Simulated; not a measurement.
# AlPO4As, PBE: a self-consistent calculation at fixed positions

Program: an electronic-structure code (development build), plane waves with its own PAW datasets. The cell is a crystal's, with a point defect. It was generated, and needn't be a real material.

## Input

Lengths are in Å, energies in eV and positions fractional. Keys for the starting density, mixing and convergence are left out.

```yaml
crystal:
  lattice:
    - [-2.800674, 2.691804, 3.593818]
    - [2.83751, -2.728106, 3.647563]
    - [2.765344, 2.692776, -3.620494]
  atoms:
    - { symbol: Al, position: [0.002274, 0.011664, 0.007776] }
    - { symbol: P, position: [0.255405, 0.738079, 0.490363] }
    - { symbol: O, position: [0.372719, 0.395849, 0.509293] }
    - { symbol: O, position: [0.603953, 0.101595, 0.972183] }
    - { symbol: O, position: [0.89402, 0.875945, 0.510501] }
    - { symbol: O, position: [0.143287, 0.648841, 0.044838] }
    - { symbol: As, position: [0.497855, 0.477931, 0.094479] }
kpoints:
  mp_grid: { grid: [4, 4, 5], shift: [0.0, 0.5, 0.0] }
magnetization:
  spin_polarized: false
scf:
  occupations: { method: fermi_dirac }
  lower_state_search: "off"
hamiltonian:
  pseudopotentials: { kind: paw }
  xc: pbe
basis:
  ecutwfc: 420
```

## Result

- Free energy: -8413.8125 eV per cell, -1201.9732 eV per atom (its zero depends on the PAW datasets)
- Energy extrapolated to zero smearing: -8413.7821 eV per cell
- Valence electrons: 47
- k-points at the start of the run: 40
- Spin: not polarised

Electrons near each atom are the smooth valence density's integral over a sphere (radii in Å: Al 1.40, P 1.39, O 0.95, As 1.40). The spheres may overlap, only waves up to 11 Å⁻¹ are summed, and the values aren't ionic charges.

| Atom | Electrons |
|---|---|
| Al 1 | 1.81 |
| P 2 | 4.46 |
| O 3 | 5.47 |
| O 4 | 5.57 |
| O 5 | 5.52 |
| O 6 | 5.57 |
| As 7 | 13.79 |

Long-wave Fourier components of the smooth valence density, as its integral over the cell times exp(-iG·r), in electrons:

| h k l | d, Å | Re | Im |
|---|---|---|---|
| 0 1 0 | 4.452 | -10.3 | 2.60 |
| 1 0 -1 | 4.410 | -8.15 | -2.72 |
| 0 1 -1 | 4.341 | -7.76 | -11.8 |
| 1 0 0 | 4.300 | -11.3 | -4.35 |
| 1 -1 0 | 3.907 | 9.59 | -1.00 |
| 0 0 1 | 3.857 | 7.47 | -6.38 |
| 1 1 -1 | 3.620 | 5.35 | 7.37 |
| 1 -1 -1 | 2.801 | -6.57 | 2.93 |
| 1 -1 1 | 2.692 | -7.77 | -5.42 |
| 0 2 -1 | 2.674 | 7.14 | -9.17 |
| 1 1 -2 | 2.640 | 2.46 | 24.6 |
| 1 1 0 | 2.639 | 11.2 | 17.3 |
| 2 0 -1 | 2.637 | 8.88 | -10.9 |
| 1 -2 0 | 2.371 | -9.89 | 2.87 |

This state isn't known to be the ground state.
